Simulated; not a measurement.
# Pb2Sb2Ba, HSE06: a self-consistent calculation at fixed positions

Program: an electronic-structure code (development build), plane waves with its own PAW datasets. The cell is a known structure type with other elements put in, then strained and with its atoms displaced. It was generated, and needn't be a real material.

## Input

Lengths are in Å, energies in eV and positions fractional. Keys for the starting density, mixing and convergence are left out.

```yaml
crystal:
  lattice:
    - [2.594171, 4.413633, -0.021547]
    - [-2.556453, 4.391857, -0.072063]
    - [0.085783, -0.091776, 8.755456]
  atoms:
    - { symbol: Pb, position: [0.335317, 0.334427, 0.627536] }
    - { symbol: Pb, position: [0.663003, 0.669036, 0.373031] }
    - { symbol: Sb, position: [0.326825, 0.323056, 0.268181] }
    - { symbol: Sb, position: [0.674188, 0.666934, 0.727597] }
    - { symbol: Ba, position: [0.991736, 0.019817, 0.002849] }
kpoints:
  mp_grid: { grid: [3, 3, 1], shift: [0, 0, 0] }
magnetization:
  spin_polarized: false
scf:
  occupations: { method: gaussian, width: 0.1683 }
hamiltonian:
  pseudopotentials: { kind: paw }
  xc: hse06
basis:
  ecutwfc: 420
```

## Result

The hybrid ran on the mesh above. Its free energy and density were then corrected to a 4×4×2 mesh, by adding the change that a PBE run showed between the two meshes.

- Free energy: -42753.7993 eV per cell, -8550.7599 eV per atom (its zero depends on the PAW datasets)
- Valence electrons: 68
- k-points at the start of the run: 5
- Spin: not polarised

Electrons near each atom are the smooth valence density's integral over a sphere (radii in Å: Pb 1.40, Sb 1.40, Ba 1.40). The spheres may overlap, only waves up to 11 Å⁻¹ are summed, and the values aren't ionic charges.

| Atom | Electrons |
|---|---|
| Pb 1 | 11.98 |
| Pb 2 | 11.98 |
| Sb 3 | 13.12 |
| Sb 4 | 13.12 |
| Ba 5 | 7.30 |

Long-wave Fourier components of the smooth valence density, as its integral over the cell times exp(-iG·r), in electrons:

| h k l | d, Å | Re | Im |
|---|---|---|---|
| 0 0 1 | 8.753 | -12.9 | -0.17 |
| 1 0 0 | 4.462 | -15.5 | 0.28 |
| 0 1 0 | 4.428 | -15.3 | -0.95 |
| 1 1 0 | 4.402 | -17.2 | -0.73 |
| 0 0 2 | 4.376 | -17.2 | -0.80 |
| 0 1 -1 | 3.996 | 20.2 | -0.13 |
| 1 0 1 | 3.986 | 5.61 | 0.06 |
| 1 1 -1 | 3.966 | 7.09 | -0.59 |
| 1 0 -1 | 3.965 | 20.6 | -0.02 |
| 0 1 1 | 3.908 | 5.51 | -1.72 |
| 1 1 1 | 3.900 | 18.7 | 0.39 |
| 0 1 -2 | 3.157 | 21.9 | -0.40 |
| 1 1 -2 | 3.137 | 4.08 | -0.08 |
| 1 0 2 | 3.134 | 2.76 | 0.32 |

This state isn't known to be the ground state.
